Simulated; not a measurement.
# V4Se2O10, PBE +U: a self-consistent calculation at fixed positions

Program: an electronic-structure code (development build), plane waves with its own PAW datasets. The cell is a known structure type with other elements put in, at an estimated volume. It was generated, and needn't be a real material.

## Input

Lengths are in Å, energies in eV and positions fractional. Keys for the starting density, mixing and convergence are left out.

```yaml
crystal:
  lattice:
    - [4.8025899, 3.23880146, 0.0]
    - [4.8025899, -3.23880146, 0.0]
    - [-0.61360391, -3.23880146, -6.61609352]
  atoms:
    - { symbol: V, position: [0.5, 0.0, 0.0], spin: 2.0 }
    - { symbol: V, position: [0.0, 0.5, 0.0], spin: 2.0 }
    - { symbol: V, position: [0.8539, 0.0721, 0.7818], spin: 2.0 }
    - { symbol: V, position: [0.1461, 0.9279, 0.2182], spin: 2.0 }
    - { symbol: Se, position: [0.2867, 0.6024, 0.6843] }
    - { symbol: Se, position: [0.7133, 0.3976, 0.3157] }
    - { symbol: O, position: [0.4806, 0.7038, 0.7768] }
    - { symbol: O, position: [0.5194, 0.2962, 0.2232] }
    - { symbol: O, position: [0.8354, 0.2947, 0.5407] }
    - { symbol: O, position: [0.1646, 0.7053, 0.4593] }
    - { symbol: O, position: [0.1297, 0.1514, 0.9783] }
    - { symbol: O, position: [0.8703, 0.8486, 0.0217] }
    - { symbol: O, position: [0.4324, 0.301, 0.7502] }
    - { symbol: O, position: [0.9488, 0.3178, 0.2498] }
    - { symbol: O, position: [0.5676, 0.699, 0.2498] }
    - { symbol: O, position: [0.0512, 0.6822, 0.7502] }
kpoints:
  mp_grid: { grid: [4, 4, 3], shift: [0.5, 0.0, 0.5] }
magnetization:
  spin_polarized: true
scf:
  occupations: { method: fermi_dirac }
  lower_state_search: full
hamiltonian:
  pseudopotentials: { kind: paw }
  xc: pbe
  hubbard:
    projectors: all-electron-ortho-atomic
    sites: [{ species: V, l: d, u_eff: 5.06 }]
basis:
  ecutwfc: 420
```

## Result

- Free energy: -28240.6808 eV per cell, -1765.0426 eV per atom (its zero depends on the PAW datasets)
- Energy extrapolated to zero smearing: -28240.6808 eV per cell
- Valence electrons: 144
- k-points at the start of the run: 24 (the crystal's symmetry wasn't imposed)
- Spin: collinear
- Total spin moment of the cell: about 0.0 μB

Electrons near each atom are the smooth valence density's integral over a sphere (radii in Å: V 1.40, Se 1.40, O 0.95). The spheres may overlap, only waves up to 11 Å⁻¹ are summed, and the values aren't ionic charges. The spin moments are the program's own, from other spheres that don't overlap.

| Atom | Electrons | Spin moment, μB |
|---|---|---|
| V 1 | 12.46 | 2.06 |
| V 2 | 12.46 | -2.06 |
| V 3 | 12.49 | -2.11 |
| V 4 | 12.49 | 2.11 |
| Se 5 | 20.96 | 0.00 |
| Se 6 | 20.96 | 0.00 |
| O 7 | 6.06 | 0.00 |
| O 8 | 6.06 | 0.00 |
| O 9 | 6.14 | -0.01 |
| O 10 | 6.14 | 0.01 |
| O 11 | 5.91 | 0.01 |
| O 12 | 5.91 | -0.01 |
| O 13 | 6.07 | 0.00 |
| O 14 | 6.07 | 0.00 |
| O 15 | 6.07 | 0.00 |
| O 16 | 6.07 | 0.00 |

Long-wave Fourier components of the smooth valence density, as its integral over the cell times exp(-iG·r), in electrons:

| h k l | d, Å | Re | Im |
|---|---|---|---|
| 0 0 1 | 6.616 | 18.6 | 0.00 |
| 0 1 0 | 5.063 | -9.62 | 0.01 |
| 1 0 -1 | 5.063 | -9.62 | -0.01 |
| 0 1 1 | 4.883 | 9.90 | 0.01 |
| 1 0 0 | 4.883 | 9.90 | -0.01 |
| 1 1 0 | 4.782 | 25.1 | 0.00 |
| 1 1 -1 | 4.058 | -1.08 | 0.00 |
| 1 1 1 | 3.716 | -60.5 | 0.00 |
| 0 1 -1 | 3.497 | 28.6 | -0.01 |
| 1 0 -2 | 3.497 | 28.6 | 0.01 |
| 0 1 2 | 3.323 | 17.6 | 0.00 |
| 1 0 1 | 3.323 | 17.6 | 0.00 |
| 0 0 2 | 3.308 | -23.9 | 0.00 |
| 1 -1 -1 | 3.239 | 36.6 | -0.01 |

This state isn't known to be the ground state.
